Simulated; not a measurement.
# Ba2BiSbO6, a composed functional: a self-consistent calculation at fixed positions

Program: an electronic-structure code (development build), plane waves with its own PAW datasets. The cell is a slab in vacuum. It was generated, and needn't be a real material.

## Input

Lengths are in Å, energies in eV and positions fractional. Keys for the starting density, mixing and convergence are left out.

```yaml
crystal:
  lattice:
    - [6.010119, 0.0, 0.0]
    - [0.041641, 6.086073, 0.0]
    - [0.0, 0.0, 11.557364]
  atoms:
    - { symbol: Ba, position: [0.866867, 0.376258, 0.080285] }
    - { symbol: Ba, position: [0.389599, 0.868522, 0.089963] }
    - { symbol: Bi, position: [0.346582, 0.345754, 0.283406] }
    - { symbol: Sb, position: [0.849547, 0.891118, 0.273227] }
    - { symbol: O, position: [0.641016, 0.13259, 0.247022] }
    - { symbol: O, position: [0.087103, 0.624193, 0.298522] }
    - { symbol: O, position: [0.571522, 0.648036, 0.267689] }
    - { symbol: O, position: [0.884066, 0.845137, 0.103788] }
    - { symbol: O, position: [0.120787, 0.060877, 0.265605] }
    - { symbol: O, position: [0.34202, 0.400237, 0.075321] }
kpoints:
  mp_grid: { grid: [3, 3, 1], shift: [0.5, 0.5, 0.0] }
magnetization:
  spin_polarized: false
scf:
  occupations: { method: fermi_dirac }
  lower_state_search: "off"
hamiltonian:
  pseudopotentials: { kind: paw }
  xc:
    exchange: { pbe: { weight: 1.0, kappa: 1.187, mu: 0.2604 } }
    correlation: pbesol
basis:
  ecutwfc: 420
```

## Result

- Free energy: -34490.7911 eV per cell, -3449.0791 eV per atom (its zero depends on the PAW datasets)
- Energy extrapolated to zero smearing: -34490.7781 eV per cell
- Valence electrons: 86
- k-points at the start of the run: 5
- Spin: not polarised

Electrons near each atom are the smooth valence density's integral over a sphere (radii in Å: Ba 1.40, Bi 1.40, Sb 1.40, O 0.95). The spheres may overlap, only waves up to 11 Å⁻¹ are summed, and the values aren't ionic charges.

| Atom | Electrons |
|---|---|
| Ba 1 | 7.31 |
| Ba 2 | 7.34 |
| Bi 3 | 12.66 |
| Sb 4 | 13.50 |
| O 5 | 5.72 |
| O 6 | 5.54 |
| O 7 | 5.56 |
| O 8 | 5.65 |
| O 9 | 5.71 |
| O 10 | 5.50 |

Long-wave Fourier components of the smooth valence density, as its integral over the cell times exp(-iG·r), in electrons:

| h k l | d, Å | Re | Im |
|---|---|---|---|
| 0 0 1 | 11.557 | 17.6 | -67.3 |
| 0 1 0 | 6.086 | 2.60 | 1.87 |
| 1 0 0 | 6.010 | 1.07 | -0.31 |
| 0 0 2 | 5.779 | -32.7 | -8.88 |
| 0 1 1 | 5.385 | 1.25 | -4.40 |
| 0 1 -1 | 5.385 | -2.61 | 4.58 |
| 1 0 1 | 5.332 | -0.20 | 0.04 |
| 1 0 -1 | 5.332 | -1.49 | 2.22 |
| 1 1 0 | 4.291 | -2.62 | 20.6 |
| 1 -1 0 | 4.262 | 19.3 | 3.31 |
| 0 1 2 | 4.191 | -6.43 | -2.72 |
| 0 1 -2 | 4.191 | -7.97 | 0.40 |
| 1 0 2 | 4.165 | 2.35 | -1.25 |
| 1 0 -2 | 4.165 | -3.72 | -3.38 |

This state isn't known to be the ground state.
